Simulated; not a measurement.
# Cd6Tb2, PBE: a self-consistent calculation at fixed positions

Program: an electronic-structure code (development build), plane waves with its own PAW datasets. The cell is disordered. It was generated, and needn't be a real material.

## Input

Lengths are in Å, energies in eV and positions fractional. Keys for the starting density, mixing and convergence are left out.

```yaml
crystal:
  lattice:
    - [5.911706, -0.219395, 0.478026]
    - [-0.142097, 6.107042, -0.793273]
    - [0.373025, -0.014822, 5.413353]
  atoms:
    - { symbol: Cd, position: [0.920944, 0.418652, 0.984146] }
    - { symbol: Cd, position: [0.951685, 0.815078, 0.778971] }
    - { symbol: Cd, position: [0.160855, 0.562387, 0.365328] }
    - { symbol: Cd, position: [0.507363, 0.27694, 0.218653] }
    - { symbol: Cd, position: [0.760199, 0.205716, 0.580898] }
    - { symbol: Cd, position: [0.084155, 0.080888, 0.18364] }
    - { symbol: Tb, position: [0.413326, 0.539675, 0.806664] }
    - { symbol: Tb, position: [0.643485, 0.773828, 0.30108] }
kpoints:
  mp_grid: { grid: [3, 3, 4], shift: [0.5, 0.0, 0.0] }
magnetization:
  spin_polarized: false
scf:
  occupations: { method: fermi_dirac }
  lower_state_search: "off"
hamiltonian:
  pseudopotentials: { kind: paw }
  xc: pbe
basis:
  ecutwfc: 420
```

## Result

- Free energy: -69403.2910 eV per cell, -8675.4114 eV per atom (its zero depends on the PAW datasets)
- Energy extrapolated to zero smearing: -69402.4382 eV per cell
- Valence electrons: 158
- k-points at the start of the run: 19
- Spin: not polarised

Electrons near each atom are the smooth valence density's integral over a sphere (radii in Å: Cd 1.40, Tb 1.40). The spheres may overlap, only waves up to 11 Å⁻¹ are summed, and the values aren't ionic charges.

| Atom | Electrons |
|---|---|
| Cd 1 | 19.01 |
| Cd 2 | 18.83 |
| Cd 3 | 18.95 |
| Cd 4 | 18.95 |
| Cd 5 | 18.91 |
| Cd 6 | 18.86 |
| Tb 7 | 16.94 |
| Tb 8 | 16.95 |

Long-wave Fourier components of the smooth valence density, as its integral over the cell times exp(-iG·r), in electrons:

| h k l | d, Å | Re | Im |
|---|---|---|---|
| 0 1 0 | 6.097 | -21.0 | -8.84 |
| 1 0 0 | 5.861 | 16.8 | 12.7 |
| 0 0 1 | 5.324 | 4.70 | -18.9 |
| 1 -1 0 | 4.338 | 4.20 | 7.21 |
| 0 1 -1 | 4.282 | 6.99 | 1.79 |
| 1 0 1 | 4.251 | -1.29 | 4.93 |
| 1 1 0 | 4.121 | 18.9 | 20.5 |
| 0 1 1 | 3.785 | -20.4 | -11.5 |
| 1 -1 1 | 3.734 | 15.1 | -20.2 |
| 1 0 -1 | 3.690 | 22.7 | -15.4 |
| 1 1 1 | 3.284 | -17.3 | 0.53 |
| 1 1 -1 | 3.235 | 3.56 | -40.9 |
| 1 -1 -1 | 3.084 | 12.3 | -8.93 |
| 0 2 0 | 3.049 | -10.5 | -4.60 |

This state isn't known to be the ground state.
